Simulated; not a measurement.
# InNi2Ge2, r2SCAN +U with spin-orbit coupling: a self-consistent calculation at fixed positions

Program: an electronic-structure code (development build), plane waves with its own PAW datasets. The cell is a known structure type with other elements put in, then strained and with its atoms displaced. It was generated, and needn't be a real material.

## Input

Lengths are in Å, energies in eV and positions fractional. Keys for the starting density, mixing and convergence are left out.

```yaml
crystal:
  lattice:
    - [0.002007, 4.091478, -0.004898]
    - [4.094828, 0.002007, -0.007765]
    - [2.057862, 2.0527, -4.970468]
  atoms:
    - { symbol: In, position: [0.011762, 0.996523, 0.995841] }
    - { symbol: Ni, position: [0.765101, 0.252725, 0.492241], spin: 2, spin_axis: [0.3574, 0.3565, -0.86324] }
    - { symbol: Ni, position: [0.246923, 0.744545, 0.499695], spin: -2, spin_axis: [0.3574, 0.3565, -0.86324] }
    - { symbol: Ge, position: [0.372127, 0.375536, 0.246549] }
    - { symbol: Ge, position: [0.608484, 0.615794, 0.750514] }
kpoints:
  mp_grid: { grid: [5, 5, 4], shift: [0.0, 0.0, 0.5] }
magnetization:
  noncollinear: true
  spin_orbit: true
scf:
  occupations: { method: gaussian, width: 0.0393 }
hamiltonian:
  pseudopotentials: { kind: paw_fr }
  xc: r2scan
  hubbard:
    projectors: all-electron-ortho-atomic
    sites: [{ species: Ni, l: d, u_eff: 6.32 }]
basis:
  ecutwfc: 500
```

## Result

- Free energy: -25885.0855 eV per cell, -5177.0171 eV per atom (its zero depends on the PAW datasets)
- Energy extrapolated to zero smearing: -25885.0850 eV per cell
- Valence electrons: 77
- k-points at the start of the run: 100
- Spin: spinor wavefunctions
- Total spin moment of the cell: about (0.0, 0.0, 0.0) μB

Electrons near each atom are the smooth valence density's integral over a sphere (radii in Å: In 1.40, Ni 1.38, Ge 1.40). The spheres may overlap, only waves up to 11 Å⁻¹ are summed, and the values aren't ionic charges. The spin moments are the program's own, under a smooth weight round each atom that overlaps its neighbours', so an atom can show some of a neighbour's spin and they needn't add up to the total.

| Atom | Electrons | Spin moment (x, y, z), μB |
|---|---|---|
| In 1 | 11.42 | 0.00, 0.00, 0.00 |
| Ni 2 | 17.71 | 0.34, 0.33, -0.81 |
| Ni 3 | 17.72 | -0.34, -0.33, 0.81 |
| Ge 4 | 13.25 | 0.00, 0.00, 0.00 |
| Ge 5 | 13.23 | 0.00, 0.00, 0.00 |

Eigenvalues of the Hubbard occupation matrices (spin and orbital together):

- Ni 2 3d: 0.07 0.93 0.95 0.96 0.96 0.96 0.97 0.97 0.97 0.99
- Ni 3 3d: 0.07 0.93 0.95 0.96 0.96 0.96 0.97 0.97 0.97 0.99

Long-wave Fourier components of the smooth valence density, as its integral over the cell times exp(-iG·r), in electrons:

| h k l | d, Å | Re | Im |
|---|---|---|---|
| 0 0 1 | 4.964 | -21.5 | -0.54 |
| 0 1 1 | 3.791 | -6.07 | -0.12 |
| 1 0 1 | 3.786 | -6.92 | -1.46 |
| 0 1 0 | 3.780 | -7.64 | -0.24 |
| 1 0 0 | 3.780 | -5.33 | -1.71 |
| 1 1 1 | 2.896 | -0.66 | 1.77 |
| 1 -1 0 | 2.893 | -0.57 | 1.19 |
| 0 1 2 | 2.579 | 19.5 | 1.08 |
| 1 0 2 | 2.576 | 19.4 | 0.89 |
| 1 0 -1 | 2.570 | 16.1 | 0.11 |
| 0 1 -1 | 2.569 | 19.6 | 0.16 |
| 1 1 2 | 2.506 | 30.2 | 0.43 |
| 1 -1 -1 | 2.501 | 31.3 | -2.52 |
| 1 -1 1 | 2.498 | 31.0 | -0.97 |

This state isn't known to be the ground state.
